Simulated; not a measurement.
# AgMgS, PBEsol: a self-consistent calculation at fixed positions

Program: an electronic-structure code (development build), plane waves with its own PAW datasets. The cell is a known structure type with other elements put in, then strained and with its atoms displaced. It was generated, and needn't be a real material.

## Input

Lengths are in Å, energies in eV and positions fractional. Keys for the starting density, mixing and convergence are left out.

```yaml
crystal:
  lattice:
    - [0.007792, 3.095582, 3.09809]
    - [3.111214, 0.002756, 3.103126]
    - [3.107556, 3.096959, 0.006415]
  atoms:
    - { symbol: Ag, position: [0.23693, 0.248355, 0.27852] }
    - { symbol: Mg, position: [0.010214, 0.966418, 0.034265] }
    - { symbol: S, position: [0.516277, 0.494815, 0.488702] }
kpoints:
  mp_grid: { grid: [5, 5, 5], shift: [0.0, 0.0, 0.5] }
magnetization:
  spin_polarized: false
scf:
  occupations: { method: fermi_dirac }
  lower_state_search: "off"
hamiltonian:
  pseudopotentials: { kind: paw }
  xc: pbesol
basis:
  ecutwfc: 420
```

## Result

- Free energy: -10319.6941 eV per cell, -3439.8980 eV per atom (its zero depends on the PAW datasets)
- Energy extrapolated to zero smearing: -10319.6758 eV per cell
- Valence electrons: 35
- k-points at the start of the run: 63
- Spin: not polarised

Electrons near each atom are the smooth valence density's integral over a sphere (radii in Å: Ag 1.40, Mg 1.40, S 1.32). The spheres may overlap, only waves up to 11 Å⁻¹ are summed, and the values aren't ionic charges.

| Atom | Electrons |
|---|---|
| Ag 1 | 18.18 |
| Mg 2 | 8.94 |
| S 3 | 5.20 |

Long-wave Fourier components of the smooth valence density, as its integral over the cell times exp(-iG·r), in electrons:

| h k l | d, Å | Re | Im |
|---|---|---|---|
| 1 1 1 | 3.585 | 5.42 | 13.5 |
| 0 1 0 | 3.581 | 4.19 | -12.6 |
| 0 0 1 | 3.575 | 1.56 | -15.7 |
| 1 0 0 | 3.573 | 5.38 | -14.2 |
| 0 1 1 | 3.106 | -2.85 | 2.43 |
| 1 1 0 | 3.097 | -3.05 | -0.33 |
| 1 0 1 | 3.095 | -3.24 | -0.81 |
| 1 2 1 | 2.197 | 16.5 | 0.18 |
| 1 1 2 | 2.194 | 16.0 | -4.09 |
| 1 -1 0 | 2.191 | 16.3 | -1.12 |
| 2 1 1 | 2.190 | 16.5 | -0.96 |
| 1 0 -1 | 2.189 | 16.2 | 3.15 |
| 0 1 -1 | 2.189 | 15.8 | 4.23 |
| 1 2 2 | 1.874 | 3.03 | -7.75 |

This state isn't known to be the ground state.
